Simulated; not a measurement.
# MoSe, r2SCAN0: a self-consistent calculation at fixed positions

Program: an electronic-structure code (development build), plane waves with its own PAW datasets. The cell is a known structure type with other elements put in, at an estimated volume. It was generated, and needn't be a real material.

## Input

Lengths are in Å, energies in eV and positions fractional. Keys for the starting density, mixing and convergence are left out.

```yaml
crystal:
  lattice:
    - [0.0, 2.83998, 2.83998]
    - [2.83998, 0.0, 2.83998]
    - [2.83998, 2.83998, 0.0]
  atoms:
    - { symbol: Mo, position: [0.0, 0.0, 0.0] }
    - { symbol: Se, position: [0.5, 0.5, 0.5] }
kpoints:
  mp_grid: { grid: [3, 3, 3], shift: [0, 0, 0] }
magnetization:
  spin_polarized: false
scf:
  occupations: { method: fermi_dirac, width: 0.0827 }
hamiltonian:
  pseudopotentials: { kind: paw }
  xc: r2scan0
basis:
  ecutwfc: 500
```

## Result

The hybrid ran on the mesh above. Its free energy and density were then corrected to a 6×6×6 mesh, by adding the change that an r2SCAN run showed between the two meshes.

- Free energy: -10441.0782 eV per cell, -5220.5391 eV per atom (its zero depends on the PAW datasets)
- Valence electrons: 30
- k-points at the start of the run: 4
- Spin: not polarised

Electrons near each atom are the smooth valence density's integral over a sphere (radii in Å: Mo 1.40, Se 1.40). The spheres may overlap, only waves up to 11 Å⁻¹ are summed, and the values aren't ionic charges.

| Atom | Electrons |
|---|---|
| Mo 1 | 12.16 |
| Se 2 | 14.98 |

Long-wave Fourier components of the smooth valence density, as its integral over the cell times exp(-iG·r), in electrons:

| h k l | d, Å | Re | Im |
|---|---|---|---|
| 0 0 1 | 3.279 | -3.15 | 0.00 |
| 0 1 0 | 3.279 | -3.15 | 0.00 |
| 1 0 0 | 3.279 | -3.15 | 0.00 |
| 1 1 1 | 3.279 | -3.15 | 0.00 |
| 0 1 1 | 2.840 | 17.6 | 0.00 |
| 1 0 1 | 2.840 | 17.6 | 0.00 |
| 1 1 0 | 2.840 | 17.6 | 0.00 |
| 0 1 -1 | 2.008 | 12.2 | 0.00 |
| 1 0 -1 | 2.008 | 12.2 | 0.00 |
| 1 1 2 | 2.008 | 12.2 | 0.00 |
| 1 2 1 | 2.008 | 12.2 | 0.00 |
| 1 -1 0 | 2.008 | 12.2 | 0.00 |
| 2 1 1 | 2.008 | 12.2 | 0.00 |
| 0 1 2 | 1.713 | -3.37 | 0.00 |

A later search on this cell and these settings reached a state 191 meV per atom lower, so the state above isn't the ground state.
